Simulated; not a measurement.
# F6PdZn, PBE: a self-consistent calculation at fixed positions

Program: an electronic-structure code (development build), plane waves with its own PAW datasets. The cell is strained, with displaced atoms. It was generated, and needn't be a real material.

## Input

Lengths are in Å, energies in eV and positions fractional. Keys for the starting density, mixing and convergence are left out.

```yaml
crystal:
  lattice:
    - [2.520368, 4.380485, -0.00963]
    - [-2.545485, 4.394986, 0.017213]
    - [-0.016374, -2.921121, 4.681906]
  atoms:
    - { symbol: F, position: [0.246067, 0.632634, 0.787966] }
    - { symbol: F, position: [0.912091, 0.230288, 0.752815] }
    - { symbol: F, position: [0.644765, 0.910764, 0.77414] }
    - { symbol: F, position: [0.767398, 0.353786, 0.223921] }
    - { symbol: F, position: [0.059055, 0.760087, 0.245065] }
    - { symbol: F, position: [0.404538, 0.102326, 0.239974] }
    - { symbol: Pd, position: [0.968418, 0.029295, 0.01639] }
    - { symbol: Zn, position: [0.502021, 0.472339, 0.463524] }
kpoints:
  mp_grid: { grid: [4, 4, 4], shift: [0.0, 0.5, 0.5] }
magnetization:
  spin_polarized: false
scf:
  occupations: { method: fermi_dirac }
  lower_state_search: "off"
hamiltonian:
  pseudopotentials: { kind: paw }
  xc: pbe
basis:
  ecutwfc: 420
```

## Result

- Free energy: -15136.5109 eV per cell, -1892.0639 eV per atom (its zero depends on the PAW datasets)
- Energy extrapolated to zero smearing: -15136.5102 eV per cell
- Valence electrons: 72
- k-points at the start of the run: 32
- Spin: not polarised

Electrons near each atom are the smooth valence density's integral over a sphere (radii in Å: F 0.96, Pd 1.40, Zn 1.40). The spheres may overlap, only waves up to 11 Å⁻¹ are summed, and the values aren't ionic charges.

| Atom | Electrons |
|---|---|
| F 1 | 6.64 |
| F 2 | 6.65 |
| F 3 | 6.76 |
| F 4 | 6.93 |
| F 5 | 6.64 |
| F 6 | 6.68 |
| Pd 7 | 18.67 |
| Zn 8 | 11.27 |

Long-wave Fourier components of the smooth valence density, as its integral over the cell times exp(-iG·r), in electrons:

| h k l | d, Å | Re | Im |
|---|---|---|---|
| 0 0 1 | 4.684 | 8.95 | -3.81 |
| 0 1 0 | 4.209 | 7.57 | -4.86 |
| 1 1 -1 | 4.186 | 4.54 | 1.25 |
| 1 0 0 | 4.169 | 6.87 | 5.06 |
| 1 0 -1 | 3.729 | 22.4 | 1.32 |
| 1 1 0 | 3.724 | 25.2 | 4.80 |
| 0 1 -1 | 3.711 | 25.3 | -1.11 |
| 0 1 1 | 2.758 | 13.7 | 0.90 |
| 1 1 -2 | 2.740 | 18.2 | -2.06 |
| 1 0 1 | 2.729 | 16.3 | 3.04 |
| 1 2 -1 | 2.539 | 5.45 | 0.18 |
| 1 -1 0 | 2.533 | 3.07 | 2.88 |
| 2 1 -1 | 2.527 | 0.37 | 3.63 |
| 1 0 -2 | 2.374 | -2.44 | 5.68 |

This state isn't known to be the ground state.
